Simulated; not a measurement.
# Ba2NiO6W, a composed functional: a self-consistent calculation at fixed positions

Program: an electronic-structure code (development build), plane waves with its own PAW datasets. The cell is a known structure type with other elements put in, at an estimated volume. It was generated, and needn't be a real material.

## Input

Lengths are in Å, energies in eV and positions fractional. Keys for the starting density, mixing and convergence are left out.

```yaml
crystal:
  lattice:
    - [0.0, 4.023895, 4.023895]
    - [4.023895, 0.0, 4.023895]
    - [4.023895, 4.023895, 0.0]
  atoms:
    - { symbol: Ba, position: [0.25, 0.25, 0.25] }
    - { symbol: Ba, position: [0.75, 0.75, 0.75] }
    - { symbol: Ni, position: [0.0, 0.0, 0.0] }
    - { symbol: O, position: [0.738, 0.262, 0.262] }
    - { symbol: O, position: [0.262, 0.738, 0.262] }
    - { symbol: O, position: [0.262, 0.738, 0.738] }
    - { symbol: O, position: [0.738, 0.262, 0.738] }
    - { symbol: O, position: [0.262, 0.262, 0.738] }
    - { symbol: O, position: [0.738, 0.738, 0.262] }
    - { symbol: W, position: [0.5, 0.5, 0.5] }
kpoints:
  mp_grid: { grid: [4, 4, 4], shift: [0.0, 0.0, 0.0] }
magnetization:
  spin_polarized: false
scf:
  occupations: { method: methfessel_paxton, width: 0.2681 }
  lower_state_search: "off"
hamiltonian:
  pseudopotentials: { kind: paw }
  xc: { exchange: { rpw86: 0.84, pbe: 0.16 }, correlation: pbe }
basis:
  ecutwfc: 420
```

## Result

- Free energy: -31743.2164 eV per cell, -3174.3216 eV per atom (its zero depends on the PAW datasets)
- Energy extrapolated to zero smearing: -31743.2003 eV per cell
- Valence electrons: 88
- k-points at the start of the run: 8
- Spin: not polarised

Electrons near each atom are the smooth valence density's integral over a sphere (radii in Å: Ba 1.40, Ni 1.38, O 0.95, W 1.40). The spheres may overlap, only waves up to 11 Å⁻¹ are summed, and the values aren't ionic charges.

| Atom | Electrons |
|---|---|
| Ba 1 | 7.40 |
| Ba 2 | 7.40 |
| Ni 3 | 17.51 |
| O 4 | 5.76 |
| O 5 | 5.76 |
| O 6 | 5.76 |
| O 7 | 5.76 |
| O 8 | 5.76 |
| O 9 | 5.76 |
| W 10 | 13.57 |

Long-wave Fourier components of the smooth valence density, as its integral over the cell times exp(-iG·r), in electrons:

| h k l | d, Å | Re | Im |
|---|---|---|---|
| 0 0 1 | 4.646 | 3.12 | 0.00 |
| 0 1 0 | 4.646 | 3.12 | 0.00 |
| 1 0 0 | 4.646 | 3.12 | 0.00 |
| 1 1 1 | 4.646 | 3.12 | 0.00 |
| 0 1 1 | 4.024 | 24.2 | 0.00 |
| 1 0 1 | 4.024 | 24.2 | 0.00 |
| 1 1 0 | 4.024 | 24.2 | 0.00 |
| 0 1 -1 | 2.845 | 17.5 | 0.00 |
| 1 0 -1 | 2.845 | 17.5 | 0.00 |
| 1 1 2 | 2.845 | 17.5 | 0.00 |
| 1 2 1 | 2.845 | 17.5 | 0.00 |
| 1 -1 0 | 2.845 | 17.5 | 0.00 |
| 2 1 1 | 2.845 | 17.5 | 0.00 |
| 0 1 2 | 2.426 | 7.20 | 0.00 |

This state isn't known to be the ground state.
